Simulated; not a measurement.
# Ni2O2, PBE: a self-consistent calculation at fixed positions

Program: an electronic-structure code (development build), plane waves with its own PAW datasets. The cell is a known structure type with other elements put in, at an estimated volume. It was generated, and needn't be a real material.

## Input

Lengths are in Å, energies in eV and positions fractional. Keys for the starting density, mixing and convergence are left out.

```yaml
crystal:
  lattice:
    - [2.08341737, 2.08341737, 0.0]
    - [-2.08341737, 2.08341737, 0.0]
    - [0.0, 0.0, 4.16683474]
  atoms:
    - { symbol: Ni, position: [0.0, 0.0, 0.0], spin: 2.0 }
    - { symbol: Ni, position: [0.5, 0.5, 0.5], spin: 2.0 }
    - { symbol: O, position: [0.0, 0.0, 0.5] }
    - { symbol: O, position: [0.5, 0.5, 0.0] }
kpoints:
  mp_grid: { grid: [6, 6, 4], shift: [0.5, 0.5, 0.0] }
magnetization:
  spin_polarized: true
scf:
  occupations: { method: gaussian, width: 0.082 }
hamiltonian:
  pseudopotentials: { kind: paw }
  xc: pbe
basis:
  ecutwfc: 420
```

## Result

- Free energy: -12811.3383 eV per cell, -3202.8346 eV per atom (its zero depends on the PAW datasets)
- Energy extrapolated to zero smearing: -12811.3337 eV per cell
- Valence electrons: 48
- k-points at the start of the run: 18
- Spin: collinear
- Total spin moment of the cell: about 3.5 μB

Electrons near each atom are the smooth valence density's integral over a sphere (radii in Å: Ni 1.38, O 0.95). The spheres may overlap, only waves up to 11 Å⁻¹ are summed, and the values aren't ionic charges. The spin moments are the program's own, from other spheres that don't overlap.

| Atom | Electrons | Spin moment, μB |
|---|---|---|
| Ni 1 | 17.73 | 1.42 |
| Ni 2 | 17.73 | 1.42 |
| O 3 | 5.68 | 0.28 |
| O 4 | 5.68 | 0.28 |

Long-wave Fourier components of the smooth valence density, as its integral over the cell times exp(-iG·r), in electrons:

| h k l | d, Å | Re | Im |
|---|---|---|---|
| 0 1 1 | 2.406 | 16.5 | 0.00 |
| 0 1 -1 | 2.406 | 16.5 | 0.00 |
| 1 0 1 | 2.406 | 16.5 | 0.00 |
| 1 0 -1 | 2.406 | 16.5 | 0.00 |
| 0 0 2 | 2.083 | 28.0 | 0.00 |
| 1 1 0 | 2.083 | 28.0 | 0.00 |
| 1 -1 0 | 2.083 | 28.0 | 0.00 |
| 0 2 0 | 1.473 | 18.8 | 0.00 |
| 1 1 2 | 1.473 | 18.8 | 0.00 |
| 1 1 -2 | 1.473 | 18.8 | 0.00 |
| 1 -1 2 | 1.473 | 18.8 | 0.00 |
| 1 -1 -2 | 1.473 | 18.8 | 0.00 |
| 2 0 0 | 1.473 | 18.8 | 0.00 |
| 0 1 3 | 1.256 | 9.97 | 0.00 |

This state isn't known to be the ground state.
